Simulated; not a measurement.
# As2Se2Nd2, a composed functional: a self-consistent calculation at fixed positions

Program: an electronic-structure code (development build), plane waves with its own PAW datasets. The cell is a known structure type with other elements put in, at an estimated volume. It was generated, and needn't be a real material.

## Input

Lengths are in Å, energies in eV and positions fractional. Keys for the starting density, mixing and convergence are left out.

```yaml
crystal:
  lattice:
    - [4.11850326, 0.0, 0.0]
    - [0.0, 4.11850326, 0.0]
    - [0.0, 0.0, 8.66013367]
  atoms:
    - { symbol: As, position: [0.0, 0.0, 0.0] }
    - { symbol: As, position: [0.5, 0.5, 0.0] }
    - { symbol: Se, position: [0.5, 0.0, 0.6315] }
    - { symbol: Se, position: [0.0, 0.5, 0.3685] }
    - { symbol: Nd, position: [0.5, 0.0, 0.2696] }
    - { symbol: Nd, position: [0.0, 0.5, 0.7304] }
kpoints:
  mp_grid: { grid: [5, 5, 2], shift: [0.5, 0.5, 0.0] }
magnetization:
  spin_polarized: false
scf:
  occupations: { method: fermi_dirac }
  lower_state_search: standard
hamiltonian:
  pseudopotentials: { kind: paw }
  xc: { exchange: r2scan, correlation: pbe }
basis:
  ecutwfc: 500
```

## Result

- Free energy: -35375.9774 eV per cell, -5895.9962 eV per atom (its zero depends on the PAW datasets)
- Energy extrapolated to zero smearing: -35375.6312 eV per cell
- Valence electrons: 90
- k-points at the start of the run: 26 (the crystal's symmetry wasn't imposed)
- Spin: not polarised

Electrons near each atom are the smooth valence density's integral over a sphere (radii in Å: As 1.40, Se 1.40, Nd 1.40). The spheres may overlap, only waves up to 11 Å⁻¹ are summed, and the values aren't ionic charges.

| Atom | Electrons |
|---|---|
| As 1 | 13.93 |
| As 2 | 13.95 |
| Se 3 | 15.11 |
| Se 4 | 15.11 |
| Nd 5 | 11.43 |
| Nd 6 | 11.43 |

Long-wave Fourier components of the smooth valence density, as the integral over the cell of the density times exp(-iG·r), in electrons:

| h k l | d, Å | Re | Im |
|---|---|---|---|
| 0 0 1 | 8.660 | 4.67 | 0.00 |
| 0 0 2 | 4.330 | 4.12 | 0.00 |
| 0 1 1 | 3.719 | -0.01 | 2.00 |
| 0 1 -1 | 3.719 | -0.01 | -2.00 |
| 1 0 1 | 3.719 | -0.01 | -2.00 |
| 1 0 -1 | 3.719 | -0.01 | 2.00 |
| 0 1 2 | 2.984 | -0.01 | -18.6 |
| 0 1 -2 | 2.984 | -0.01 | 18.6 |
| 1 0 2 | 2.984 | -0.01 | 18.6 |
| 1 0 -2 | 2.984 | -0.01 | -18.6 |
| 1 1 0 | 2.912 | -14.1 | 0.00 |
| 1 -1 0 | 2.912 | -14.1 | 0.00 |
| 0 0 3 | 2.887 | 40.4 | 0.00 |
| 1 1 1 | 2.760 | 34.4 | 0.00 |

This state isn't known to be the ground state. Spin polarisation was switched off, and a magnetic state may lie much lower.
